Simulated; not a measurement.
# Si4Ce2Mn2, PBE: a self-consistent calculation at fixed positions

Program: an electronic-structure code (development build), plane waves with its own PAW datasets. The cell is strained, with displaced atoms. It was generated, and needn't be a real material.

## Input

Lengths are in Å, energies in eV and positions fractional. Keys for the starting density, mixing and convergence are left out.

```yaml
crystal:
  lattice:
    - [4.099289, -0.019247, 0.054168]
    - [2.090661, -8.825544, -0.251738]
    - [-0.053155, -0.128393, -3.812218]
  atoms:
    - { symbol: Si, position: [0.4849, 0.065956, 0.711799] }
    - { symbol: Si, position: [0.54348, 0.912907, 0.260243] }
    - { symbol: Ce, position: [0.101762, 0.80339, 0.772745] }
    - { symbol: Ce, position: [0.885653, 0.18711, 0.238084] }
    - { symbol: Si, position: [0.339916, 0.356563, 0.768457] }
    - { symbol: Si, position: [0.684918, 0.640059, 0.279656] }
    - { symbol: Mn, position: [0.766046, 0.486384, 0.722811] }
    - { symbol: Mn, position: [0.252769, 0.515368, 0.240926] }
kpoints:
  mp_grid: { grid: [5, 2, 5], shift: [0.0, 0.5, 0.5] }
magnetization:
  spin_polarized: false
scf:
  occupations: { method: fermi_dirac }
  lower_state_search: "off"
hamiltonian:
  pseudopotentials: { kind: paw }
  xc: pbe
basis:
  ecutwfc: 420
```

## Result

- Free energy: -23495.7268 eV per cell, -2936.9659 eV per atom (its zero depends on the PAW datasets)
- Energy extrapolated to zero smearing: -23495.4838 eV per cell
- Valence electrons: 70
- k-points at the start of the run: 25
- Spin: not polarised

Electrons near each atom are the smooth valence density's integral over a sphere (radii in Å: Si 1.40, Ce 1.40, Mn 1.40). The spheres may overlap, only waves up to 11 Å⁻¹ are summed, and the values aren't ionic charges.

| Atom | Electrons |
|---|---|
| Si 1 | 3.70 |
| Si 2 | 3.75 |
| Ce 3 | 9.44 |
| Ce 4 | 9.42 |
| Si 5 | 3.75 |
| Si 6 | 4.00 |
| Mn 7 | 14.94 |
| Mn 8 | 14.86 |

Long-wave Fourier components of the smooth valence density, as its integral over the cell times exp(-iG·r), in electrons:

| h k l | d, Å | Re | Im |
|---|---|---|---|
| 0 1 0 | 8.801 | -19.2 | 0.76 |
| 0 2 0 | 4.401 | 15.3 | -0.61 |
| 1 1 0 | 4.001 | 7.59 | 0.94 |
| 1 0 0 | 3.982 | 5.82 | 0.88 |
| 0 0 1 | 3.805 | -0.68 | -0.23 |
| 0 1 1 | 3.579 | -3.50 | 0.21 |
| 0 1 -1 | 3.412 | 5.95 | 0.45 |
| 1 2 0 | 3.377 | -4.08 | -0.19 |
| 1 -1 0 | 3.343 | -5.68 | 0.21 |
| 0 2 1 | 2.976 | -12.2 | -0.01 |
| 0 3 0 | 2.934 | -25.4 | -0.25 |
| 1 0 -1 | 2.810 | 13.7 | -3.91 |
| 0 2 -1 | 2.789 | 7.07 | 0.38 |
| 1 1 -1 | 2.774 | -12.5 | 4.08 |

This state isn't known to be the ground state.
